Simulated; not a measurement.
# Be6Cs2, r2SCAN: a self-consistent calculation at fixed positions

Program: an electronic-structure code (development build), plane waves with its own PAW datasets. The cell is a known structure type with other elements put in, then strained and with its atoms displaced. It was generated, and needn't be a real material.

## Input

Lengths are in Å, energies in eV and positions fractional. Keys for the starting density, mixing and convergence are left out.

```yaml
crystal:
  lattice:
    - [4.9095, 0.05957, 0.158335]
    - [0.05957, 5.028693, 0.305601]
    - [0.158335, 0.305601, 5.19061]
  atoms:
    - { symbol: Be, position: [0.22913, 0.009187, 0.499363] }
    - { symbol: Be, position: [0.491942, 0.755588, 0.989711] }
    - { symbol: Be, position: [0.742257, 0.032785, 0.480091] }
    - { symbol: Be, position: [0.479543, 0.251935, 0.995813] }
    - { symbol: Be, position: [0.011576, 0.504304, 0.768372] }
    - { symbol: Be, position: [0.007033, 0.511013, 0.262903] }
    - { symbol: Cs, position: [0.011, 0.017617, 0.006731] }
    - { symbol: Cs, position: [0.511071, 0.514857, 0.47978] }
kpoints:
  mp_grid: { grid: [4, 4, 4], shift: [0.0, 0.0, 0.0] }
magnetization:
  spin_polarized: false
scf:
  occupations: { method: cold, width: 0.0154 }
  lower_state_search: "off"
hamiltonian:
  pseudopotentials: { kind: paw }
  xc: r2scan
basis:
  ecutwfc: 500
```

## Result

- Free energy: -11915.2222 eV per cell, -1489.4028 eV per atom (its zero depends on the PAW datasets)
- Energy extrapolated to zero smearing: -11915.2222 eV per cell
- Valence electrons: 30
- k-points at the start of the run: 36
- Spin: not polarised

Electrons near each atom are the smooth valence density's integral over a sphere (radii in Å: Be 1.31, Cs 1.40). The spheres may overlap, only waves up to 11 Å⁻¹ are summed, and the values aren't ionic charges.

| Atom | Electrons |
|---|---|
| Be 1 | 1.54 |
| Be 2 | 1.54 |
| Be 3 | 1.56 |
| Be 4 | 1.56 |
| Be 5 | 1.51 |
| Be 6 | 1.57 |
| Cs 7 | 6.95 |
| Cs 8 | 6.94 |

Long-wave Fourier components of the smooth valence density, as its integral over the cell times exp(-iG·r), in electrons:

| h k l | d, Å | Re | Im |
|---|---|---|---|
| 0 0 1 | 5.155 | 0.08 | -1.05 |
| 0 1 0 | 5.001 | 0.02 | -0.32 |
| 1 0 0 | 4.902 | 0.09 | -0.35 |
| 0 1 1 | 3.822 | 6.89 | -0.40 |
| 1 0 1 | 3.665 | 6.63 | -0.44 |
| 1 1 0 | 3.534 | 6.22 | -1.16 |
| 1 -1 0 | 3.469 | 6.05 | 0.25 |
| 1 0 -1 | 3.449 | 5.79 | -0.86 |
| 0 1 -1 | 3.395 | 5.85 | -0.79 |
| 1 1 1 | 3.105 | -0.20 | -0.54 |
| 1 -1 -1 | 2.931 | 0.02 | 0.49 |
| 1 -1 1 | 2.827 | 0.04 | -0.34 |
| 1 1 -1 | 2.756 | -0.13 | 0.37 |
| 0 0 2 | 2.578 | 4.61 | 0.56 |

This state isn't known to be the ground state.
